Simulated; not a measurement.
# Cs2Br6Sn, PBEsol: a self-consistent calculation at fixed positions

Program: an electronic-structure code (development build), plane waves with its own PAW datasets. The cell is a known structure type with other elements put in, then strained and with its atoms displaced. It was generated, and needn't be a real material.

## Input

Lengths are in Å, energies in eV and positions fractional. Keys for the starting density, mixing and convergence are left out.

```yaml
crystal:
  lattice:
    - [0.000663, 5.35868, 5.439126]
    - [5.419213, -0.015549, 5.455337]
    - [5.426241, 5.38192, -0.022576]
  atoms:
    - { symbol: Cs, position: [0.255208, 0.243403, 0.259173] }
    - { symbol: Cs, position: [0.754579, 0.753826, 0.742213] }
    - { symbol: Br, position: [0.753137, 0.249411, 0.234806] }
    - { symbol: Br, position: [0.233389, 0.767829, 0.241106] }
    - { symbol: Br, position: [0.247078, 0.757489, 0.757552] }
    - { symbol: Br, position: [0.757923, 0.237035, 0.758628] }
    - { symbol: Br, position: [0.239152, 0.237916, 0.763818] }
    - { symbol: Br, position: [0.761405, 0.76015, 0.230072] }
    - { symbol: Sn, position: [0.998879, 0.99874, 0.008886] }
kpoints:
  mp_grid: { grid: [3, 3, 3], shift: [0.5, 0.5, 0.5] }
magnetization:
  spin_polarized: false
scf:
  occupations: { method: fermi_dirac }
  lower_state_search: "off"
hamiltonian:
  pseudopotentials: { kind: paw }
  xc: pbesol
basis:
  ecutwfc: 420
```

## Result

- Free energy: -33551.4805 eV per cell, -3727.9423 eV per atom (its zero depends on the PAW datasets)
- Energy extrapolated to zero smearing: -33551.4804 eV per cell
- Valence electrons: 74
- k-points at the start of the run: 14
- Spin: not polarised

Electrons near each atom are the smooth valence density's integral over a sphere (radii in Å: Cs 1.40, Br 1.40, Sn 1.40). The spheres may overlap, only waves up to 11 Å⁻¹ are summed, and the values aren't ionic charges.

| Atom | Electrons |
|---|---|
| Cs 1 | 6.68 |
| Cs 2 | 6.68 |
| Br 3 | 6.08 |
| Br 4 | 6.10 |
| Br 5 | 6.06 |
| Br 6 | 6.06 |
| Br 7 | 6.07 |
| Br 8 | 6.07 |
| Sn 9 | 12.23 |

Long-wave Fourier components of the smooth valence density, as its integral over the cell times exp(-iG·r), in electrons:

| h k l | d, Å | Re | Im |
|---|---|---|---|
| 0 0 1 | 6.278 | 13.9 | -0.54 |
| 0 1 0 | 6.267 | 14.6 | 0.06 |
| 1 1 1 | 6.243 | 13.9 | -0.42 |
| 1 0 0 | 6.242 | 13.8 | 0.11 |
| 1 1 0 | 5.458 | 9.86 | 0.29 |
| 0 1 1 | 5.422 | 9.74 | -0.51 |
| 1 0 1 | 5.378 | 9.83 | 0.01 |
| 1 0 -1 | 3.849 | 10.3 | 0.96 |
| 0 1 -1 | 3.845 | 10.3 | 0.60 |
| 1 2 1 | 3.845 | 10.2 | -0.57 |
| 1 1 2 | 3.821 | 10.1 | -1.18 |
| 2 1 1 | 3.817 | 10.2 | -1.33 |
| 1 -1 0 | 3.816 | 10.2 | -0.94 |
| 1 1 -1 | 3.293 | 8.50 | 0.61 |

This state isn't known to be the ground state.
